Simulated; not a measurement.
# Ba2CaTeC6, PBE: a self-consistent calculation at fixed positions

Program: an electronic-structure code (development build), plane waves with its own PAW datasets. The cell is a known structure type with other elements put in, then strained and with its atoms displaced. It was generated, and needn't be a real material.

## Input

Lengths are in Å, energies in eV and positions fractional. Keys for the starting density, mixing and convergence are left out.

```yaml
crystal:
  lattice:
    - [0.132548, 4.235328, 4.141818]
    - [4.086005, 0.213714, 4.060651]
    - [4.212992, 4.281149, 0.086727]
  atoms:
    - { symbol: Ba, position: [0.270978, 0.239529, 0.278573] }
    - { symbol: Ba, position: [0.750368, 0.731304, 0.775247] }
    - { symbol: Ca, position: [0.014803, 0.964345, 0.999856] }
    - { symbol: Te, position: [0.508126, 0.475499, 0.501373] }
    - { symbol: C, position: [0.762396, 0.275855, 0.266284] }
    - { symbol: C, position: [0.260081, 0.748485, 0.268595] }
    - { symbol: C, position: [0.269903, 0.743045, 0.733672] }
    - { symbol: C, position: [0.74985, 0.270716, 0.721208] }
    - { symbol: C, position: [0.255759, 0.290107, 0.735794] }
    - { symbol: C, position: [0.742787, 0.723386, 0.264621] }
kpoints:
  mp_grid: { grid: [4, 4, 4], shift: [0.5, 0.0, 0.5] }
magnetization:
  spin_polarized: false
scf:
  occupations: { method: fermi_dirac }
  lower_state_search: "off"
hamiltonian:
  pseudopotentials: { kind: paw }
  xc: pbe
basis:
  ecutwfc: 420
```

## Result

- Free energy: -22175.3021 eV per cell, -2217.5302 eV per atom (its zero depends on the PAW datasets)
- Energy extrapolated to zero smearing: -22175.1785 eV per cell
- Valence electrons: 70
- k-points at the start of the run: 32
- Spin: not polarised

Electrons near each atom are the smooth valence density's integral over a sphere (radii in Å: Ba 1.40, Ca 1.40, Te 1.40, C 1.06). The spheres may overlap, only waves up to 11 Å⁻¹ are summed, and the values aren't ionic charges.

| Atom | Electrons |
|---|---|
| Ba 1 | 7.54 |
| Ba 2 | 7.54 |
| Ca 3 | 9.53 |
| Te 4 | 16.09 |
| C 5 | 3.85 |
| C 6 | 3.64 |
| C 7 | 3.66 |
| C 8 | 3.68 |
| C 9 | 3.87 |
| C 10 | 3.69 |

Long-wave Fourier components of the smooth valence density, as its integral over the cell times exp(-iG·r), in electrons:

| h k l | d, Å | Re | Im |
|---|---|---|---|
| 1 1 1 | 4.894 | -6.39 | -0.13 |
| 0 0 1 | 4.760 | -6.98 | 0.12 |
| 1 0 0 | 4.691 | -5.98 | -0.03 |
| 0 1 0 | 4.569 | -7.36 | -0.15 |
| 1 0 1 | 4.143 | 14.2 | 0.62 |
| 0 1 1 | 4.077 | 13.6 | 4.00 |
| 1 1 0 | 4.055 | 13.8 | 0.52 |
| 1 1 2 | 3.002 | 17.1 | 0.12 |
| 2 1 1 | 2.959 | 16.6 | -1.41 |
| 1 0 -1 | 2.876 | 16.3 | -0.12 |
| 1 2 1 | 2.874 | 16.1 | 4.59 |
| 0 1 -1 | 2.841 | 15.8 | 4.54 |
| 1 -1 0 | 2.818 | 15.3 | -4.17 |
| 2 1 2 | 2.564 | -4.22 | 0.34 |

This state isn't known to be the ground state.
